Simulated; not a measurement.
# Al2Cl6Sb2, r2SCAN0: a self-consistent calculation at fixed positions

Program: an electronic-structure code (development build), plane waves with its own PAW datasets. The cell is a known structure type with other elements put in, at an estimated volume. It was generated, and needn't be a real material.

## Input

Lengths are in Å, energies in eV and positions fractional. Keys for the starting density, mixing and convergence are left out.

```yaml
crystal:
  lattice:
    - [7.71242, 0.0, 0.0]
    - [0.0, 6.701541, 0.0]
    - [-1.575456, 0.0, 5.373717]
  atoms:
    - { symbol: Al, position: [0.1205, 0.25, 0.0738] }
    - { symbol: Al, position: [0.8795, 0.75, 0.9262] }
    - { symbol: Cl, position: [0.1256, 0.25, 0.6761] }
    - { symbol: Cl, position: [0.8744, 0.75, 0.3239] }
    - { symbol: Cl, position: [0.3233, 0.0062, 0.1878] }
    - { symbol: Cl, position: [0.6767, 0.5062, 0.8122] }
    - { symbol: Cl, position: [0.6767, 0.9938, 0.8122] }
    - { symbol: Cl, position: [0.3233, 0.4938, 0.1878] }
    - { symbol: Sb, position: [0.7057, 0.25, 0.3257] }
    - { symbol: Sb, position: [0.2943, 0.75, 0.6743] }
kpoints:
  mp_grid: { grid: [2, 2, 2], shift: [0, 0, 0] }
magnetization:
  spin_polarized: false
scf:
  occupations: { method: fermi_dirac }
hamiltonian:
  pseudopotentials: { kind: paw }
  xc: r2scan0
basis:
  ecutwfc: 500
```

## Result

The hybrid ran on the mesh above. Its free energy and density were then corrected to a 3×3×4 mesh, by adding the change that an r2SCAN run showed between the two meshes.

- Free energy: -20581.8948 eV per cell, -2058.1895 eV per atom (its zero depends on the PAW datasets)
- Valence electrons: 78
- k-points at the start of the run: 8
- Spin: not polarised

Electrons near each atom are the smooth valence density's integral over a sphere (radii in Å: Al 1.40, Cl 1.28, Sb 1.40). The spheres may overlap, only waves up to 11 Å⁻¹ are summed, and the values aren't ionic charges.

| Atom | Electrons |
|---|---|
| Al 1 | 2.15 |
| Al 2 | 2.15 |
| Cl 3 | 6.24 |
| Cl 4 | 6.24 |
| Cl 5 | 6.25 |
| Cl 6 | 6.25 |
| Cl 7 | 6.25 |
| Cl 8 | 6.25 |
| Sb 9 | 12.61 |
| Sb 10 | 12.61 |

Long-wave Fourier components of the smooth valence density, as its integral over the cell times exp(-iG·r), in electrons:

| h k l | d, Å | Re | Im |
|---|---|---|---|
| 1 0 0 | 7.401 | -6.37 | 0.00 |
| 0 0 1 | 5.374 | -4.70 | 0.00 |
| 1 0 -1 | 5.081 | -10.5 | 0.00 |
| 1 1 0 | 4.968 | 12.1 | 0.00 |
| 1 -1 0 | 4.968 | -12.1 | 0.00 |
| 0 1 1 | 4.192 | -12.4 | 0.00 |
| 0 1 -1 | 4.192 | 12.4 | 0.00 |
| 1 1 -1 | 4.049 | -18.7 | 0.00 |
| 1 -1 -1 | 4.049 | 18.7 | 0.00 |
| 1 0 1 | 3.862 | 5.92 | 0.00 |
| 2 0 0 | 3.700 | -27.9 | 0.00 |
| 2 0 -1 | 3.550 | -7.01 | 0.00 |
| 0 2 0 | 3.351 | -12.1 | 0.00 |
| 1 1 1 | 3.346 | 2.72 | 0.00 |

This state isn't known to be the ground state.
